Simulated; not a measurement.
# Co2Mn2O8, PBE +U: a self-consistent calculation at fixed positions

Program: an electronic-structure code (development build), plane waves with its own PAW datasets. The cell is a known structure type with other elements put in, at an estimated volume. It was generated, and needn't be a real material.

## Input

Lengths are in Å, energies in eV and positions fractional. Keys for the starting density, mixing and convergence are left out.

```yaml
crystal:
  lattice:
    - [4.593887, 0.0, 0.0]
    - [0.0, 5.53888784, 0.0]
    - [0.0, 0.0, 4.80949842]
  atoms:
    - { symbol: Co, position: [0.5, 0.6744, 0.25] }
    - { symbol: Co, position: [0.5, 0.3256, 0.75] }
    - { symbol: Mn, position: [0.0, 0.1799, 0.25] }
    - { symbol: Mn, position: [0.0, 0.8201, 0.75] }
    - { symbol: O, position: [0.2159, 0.105, 0.566] }
    - { symbol: O, position: [0.7841, 0.105, 0.934] }
    - { symbol: O, position: [0.7841, 0.895, 0.434] }
    - { symbol: O, position: [0.2159, 0.895, 0.066] }
    - { symbol: O, position: [0.2538, 0.3744, 0.1096] }
    - { symbol: O, position: [0.7462, 0.3744, 0.3904] }
    - { symbol: O, position: [0.7462, 0.6256, 0.8904] }
    - { symbol: O, position: [0.2538, 0.6256, 0.6096] }
kpoints:
  mp_grid: { grid: [4, 3, 4], shift: [0.0, 0.0, 0.0] }
magnetization:
  spin_polarized: true
scf:
  occupations: { method: fermi_dirac }
hamiltonian:
  pseudopotentials: { kind: paw }
  xc: pbe
  hubbard:
    projectors: all-electron-ortho-atomic
    sites:
      - { species: Co, l: d, u_eff: 6.0 }
      - { species: Mn, l: d, u_eff: 4.27 }
basis:
  ecutwfc: 420
```

## Result

- Free energy: -22570.8874 eV per cell, -1880.9073 eV per atom (its zero depends on the PAW datasets)
- Energy extrapolated to zero smearing: -22570.7943 eV per cell
- Valence electrons: 112
- k-points at the start of the run: 20
- Spin: collinear
- Total spin moment of the cell: about 8.0 μB

Electrons near each atom are the smooth valence density's integral over a sphere (radii in Å: Co 1.39, Mn 1.40, O 0.95). The spheres may overlap, only waves up to 11 Å⁻¹ are summed, and the values aren't ionic charges. The spin moments are the program's own, from other spheres that don't overlap.

| Atom | Electrons | Spin moment, μB |
|---|---|---|
| Co 1 | 16.52 | 2.42 |
| Co 2 | 16.52 | 2.42 |
| Mn 3 | 16.32 | 2.35 |
| Mn 4 | 16.32 | 2.35 |
| O 5 | 5.62 | -0.36 |
| O 6 | 5.62 | -0.36 |
| O 7 | 5.62 | -0.36 |
| O 8 | 5.62 | -0.36 |
| O 9 | 5.65 | -0.31 |
| O 10 | 5.65 | -0.31 |
| O 11 | 5.65 | -0.31 |
| O 12 | 5.65 | -0.31 |

Long-wave Fourier components of the smooth valence density, as its integral over the cell times exp(-iG·r), in electrons:

| h k l | d, Å | Re | Im |
|---|---|---|---|
| 0 1 0 | 5.539 | -0.83 | 0.00 |
| 1 0 0 | 4.594 | -0.35 | 0.00 |
| 0 1 1 | 3.631 | -0.42 | 0.00 |
| 0 1 -1 | 3.631 | 0.42 | 0.00 |
| 1 1 0 | 3.536 | 25.1 | 0.00 |
| 1 -1 0 | 3.536 | 25.1 | 0.00 |
| 1 1 1 | 2.849 | -38.1 | 0.00 |
| 1 1 -1 | 2.849 | 38.1 | 0.00 |
| 1 -1 1 | 2.849 | 38.1 | 0.00 |
| 1 -1 -1 | 2.849 | -38.1 | 0.00 |
| 0 2 0 | 2.769 | -22.1 | 0.00 |
| 0 0 2 | 2.405 | -26.4 | 0.00 |
| 0 2 1 | 2.400 | -16.0 | 0.00 |
| 0 2 -1 | 2.400 | 16.0 | 0.00 |

This state isn't known to be the ground state.
